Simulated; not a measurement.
# Ir3B2Ce, PBE: a self-consistent calculation at fixed positions

Program: an electronic-structure code (development build), plane waves with its own PAW datasets. The cell matches entry 1510964 of the Crystallography Open Database, at 1.046 times its volume per atom.

## Input

Lengths are in Å, energies in eV and positions fractional. Keys for the starting density, mixing and convergence are left out.

```yaml
crystal:
  lattice:
    - [5.60365465, 0.0, 0.0]
    - [-2.80182733, 4.85290705, 0.0]
    - [0.0, 0.0, 3.1124647]
  atoms:
    - { symbol: Ir, position: [0.5, 0.0, 0.5], spin: 1.0 }
    - { symbol: Ir, position: [0.5, 0.5, 0.5], spin: 1.0 }
    - { symbol: Ir, position: [0.0, 0.5, 0.5], spin: 1.0 }
    - { symbol: B, position: [0.3333, 0.6667, 0.0], spin: 0.0 }
    - { symbol: B, position: [0.6666, 0.3333, 0.0], spin: 0.0 }
    - { symbol: Ce, position: [0.0, 0.0, 0.0], spin: 1.0 }
kpoints:
  mp_grid: { grid: [4, 4, 6], shift: [0.0, 0.0, 0.5] }
magnetization:
  spin_polarized: true
scf:
  occupations: { method: fermi_dirac, width: 0.1032 }
hamiltonian:
  pseudopotentials: { kind: paw }
  xc: pbe
basis:
  ecutwfc: 420
```

## Result

- Free energy: -42697.3700 eV per cell, -7116.2283 eV per atom (its zero depends on the PAW datasets)
- Energy extrapolated to zero smearing: -42697.2881 eV per cell
- Valence electrons: 69
- k-points at the start of the run: 21
- Spin: collinear
- Total spin moment of the cell: about 0.7 μB

Electrons near each atom are the smooth valence density's integral over a sphere (radii in Å: Ir 1.40, B 1.15, Ce 1.40). The spheres may overlap, only waves up to 11 Å⁻¹ are summed, and the values aren't ionic charges. The spin moments are the program's own, from other spheres that don't overlap.

| Atom | Electrons | Spin moment, μB |
|---|---|---|
| Ir 1 | 16.21 | -0.02 |
| Ir 2 | 16.21 | -0.02 |
| Ir 3 | 16.21 | -0.02 |
| B 4 | 3.07 | 0.00 |
| B 5 | 3.07 | 0.00 |
| Ce 6 | 9.42 | 0.66 |

Long-wave Fourier components of the smooth valence density, as its integral over the cell times exp(-iG·r), in electrons:

| h k l | d, Å | Re | Im |
|---|---|---|---|
| 1 -1 0 | 4.853 | -7.79 | 0.00 |
| 1 0 0 | 4.853 | -7.79 | 0.00 |
| 0 1 0 | 4.853 | -7.79 | 0.00 |
| 0 0 1 | 3.112 | -23.2 | 0.00 |
| 2 -1 0 | 2.802 | -3.01 | 0.00 |
| 1 1 0 | 2.802 | -3.01 | 0.00 |
| 1 -2 0 | 2.802 | -3.01 | 0.00 |
| 1 0 1 | 2.620 | 10.9 | 0.00 |
| 1 0 -1 | 2.620 | 10.9 | 0.00 |
| 1 -1 1 | 2.620 | 10.9 | 0.00 |
| 1 -1 -1 | 2.620 | 10.9 | 0.00 |
| 0 1 1 | 2.620 | 10.9 | 0.00 |
| 0 1 -1 | 2.620 | 10.9 | 0.00 |
| 2 -2 0 | 2.426 | 25.1 | 0.00 |

This state isn't known to be the ground state. An open f shell has many self-consistent states, and a run often ends in a higher one.
